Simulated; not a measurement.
# Tl3S3As, r2SCAN: a self-consistent calculation at fixed positions

Program: an electronic-structure code (development build), plane waves with its own PAW datasets. The cell is a known structure type with other elements put in, then strained and with its atoms displaced. It was generated, and needn't be a real material.

## Input

Lengths are in Å, energies in eV and positions fractional. Keys for the starting density, mixing and convergence are left out.

```yaml
crystal:
  lattice:
    - [4.722695, 2.756201, 2.31538]
    - [-4.69281, 2.748599, 2.262172]
    - [0.008359, -5.476425, 2.254575]
  atoms:
    - { symbol: Tl, position: [0.206084, 0.204744, 0.590741] }
    - { symbol: Tl, position: [0.584868, 0.198837, 0.198528] }
    - { symbol: Tl, position: [0.204399, 0.59297, 0.202277] }
    - { symbol: S, position: [0.655899, 0.650482, 0.037025] }
    - { symbol: S, position: [0.028129, 0.655527, 0.653364] }
    - { symbol: S, position: [0.657928, 0.042089, 0.653438] }
    - { symbol: As, position: [0.751689, 0.750553, 0.750441] }
kpoints:
  mp_grid: { grid: [4, 4, 4], shift: [0.5, 0.5, 0.5] }
magnetization:
  spin_polarized: false
scf:
  occupations: { method: fermi_dirac }
  lower_state_search: "off"
hamiltonian:
  pseudopotentials: { kind: paw }
  xc: r2scan
basis:
  ecutwfc: 500
```

## Result

- Free energy: -41958.4120 eV per cell, -5994.0589 eV per atom (its zero depends on the PAW datasets)
- Energy extrapolated to zero smearing: -41958.3902 eV per cell
- Valence electrons: 72
- k-points at the start of the run: 32
- Spin: not polarised

Electrons near each atom are the smooth valence density's integral over a sphere (radii in Å: Tl 1.40, S 1.32, As 1.40). The spheres may overlap, only waves up to 11 Å⁻¹ are summed, and the values aren't ionic charges.

| Atom | Electrons |
|---|---|
| Tl 1 | 11.20 |
| Tl 2 | 11.19 |
| Tl 3 | 11.19 |
| S 4 | 5.40 |
| S 5 | 5.48 |
| S 6 | 5.40 |
| As 7 | 14.76 |

Long-wave Fourier components of the smooth valence density, as its integral over the cell times exp(-iG·r), in electrons:

| h k l | d, Å | Re | Im |
|---|---|---|---|
| 1 0 0 | 5.279 | -3.60 | 5.23 |
| 0 0 1 | 5.235 | -3.11 | 5.36 |
| 0 1 0 | 5.226 | -3.24 | 5.26 |
| 1 0 -1 | 4.743 | 5.55 | -0.40 |
| 0 1 -1 | 4.737 | 4.96 | 0.18 |
| 1 -1 0 | 4.707 | 5.39 | -0.66 |
| 1 1 -1 | 3.538 | -4.11 | 22.0 |
| 1 -1 1 | 3.514 | -4.48 | 22.0 |
| 1 -1 -1 | 3.487 | -4.83 | -22.1 |
| 1 1 0 | 3.164 | -15.8 | 13.0 |
| 1 0 1 | 3.158 | -16.0 | 12.7 |
| 0 1 1 | 3.136 | -15.0 | 12.1 |
| 2 0 -1 | 2.838 | 7.53 | 8.59 |
| 2 -1 0 | 2.824 | 7.28 | 8.64 |

This state isn't known to be the ground state.
